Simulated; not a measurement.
# F, PBE: a self-consistent calculation at fixed positions

Program: an electronic-structure code (development build), plane waves with its own PAW datasets. The system is an isolated atom, molecule or cluster in a periodic box.

## Input

Lengths are in Å, energies in eV and positions fractional. Keys for the starting density, mixing and convergence are left out.

```yaml
crystal:
  lattice:
    - [8.042935, 0.0, 0.0]
    - [0.0, 7.1359, 0.0]
    - [0.0, 0.0, 7.662591]
  atoms:
    - { symbol: F, position: [0.043622, 0.559462, 0.162897] }
kpoints:
  mp_grid: { grid: [1, 1, 1], shift: [0.0, 0.0, 0.0] }
magnetization:
  spin_polarized: false
scf:
  occupations: { method: fermi_dirac }
  lower_state_search: "off"
hamiltonian:
  pseudopotentials: { kind: paw }
  xc: pbe
basis:
  ecutwfc: 420
```

## Result

- Free energy: -804.0296 eV per cell, -804.0296 eV per atom (its zero depends on the PAW datasets)
- Energy extrapolated to zero smearing: -803.8944 eV per cell
- Valence electrons: 7
- k-points at the start of the run: 1
- Spin: not polarised

Electrons near each atom are the smooth valence density's integral over a sphere (radii in Å: F 0.96). The spheres may overlap, only waves up to 11 Å⁻¹ are summed, and the values aren't ionic charges.

| Atom | Electrons |
|---|---|
| F 1 | 6.24 |

Long-wave Fourier components of the smooth valence density, as its integral over the cell times exp(-iG·r), in electrons:

| h k l | d, Å | Re | Im |
|---|---|---|---|
| 1 0 0 | 8.043 | 6.46 | -1.81 |
| 0 0 1 | 7.663 | 3.47 | -5.70 |
| 0 1 0 | 7.136 | -6.17 | 2.42 |
| 1 0 1 | 5.548 | 1.73 | -6.17 |
| 1 0 -1 | 5.548 | 4.69 | 4.36 |
| 1 1 0 | 5.338 | -5.07 | 3.84 |
| 1 -1 0 | 5.338 | -6.33 | -0.63 |
| 0 1 1 | 5.222 | -1.09 | 6.24 |
| 0 1 -1 | 5.222 | -5.04 | -3.83 |
| 1 1 1 | 4.380 | 0.61 | 6.05 |
| 1 1 -1 | 4.380 | -5.66 | -2.23 |
| 1 -1 1 | 4.380 | -3.66 | 4.85 |
| 1 -1 -1 | 4.380 | -2.63 | -5.48 |
| 2 0 0 | 4.021 | 5.06 | -3.09 |

This state isn't known to be the ground state.
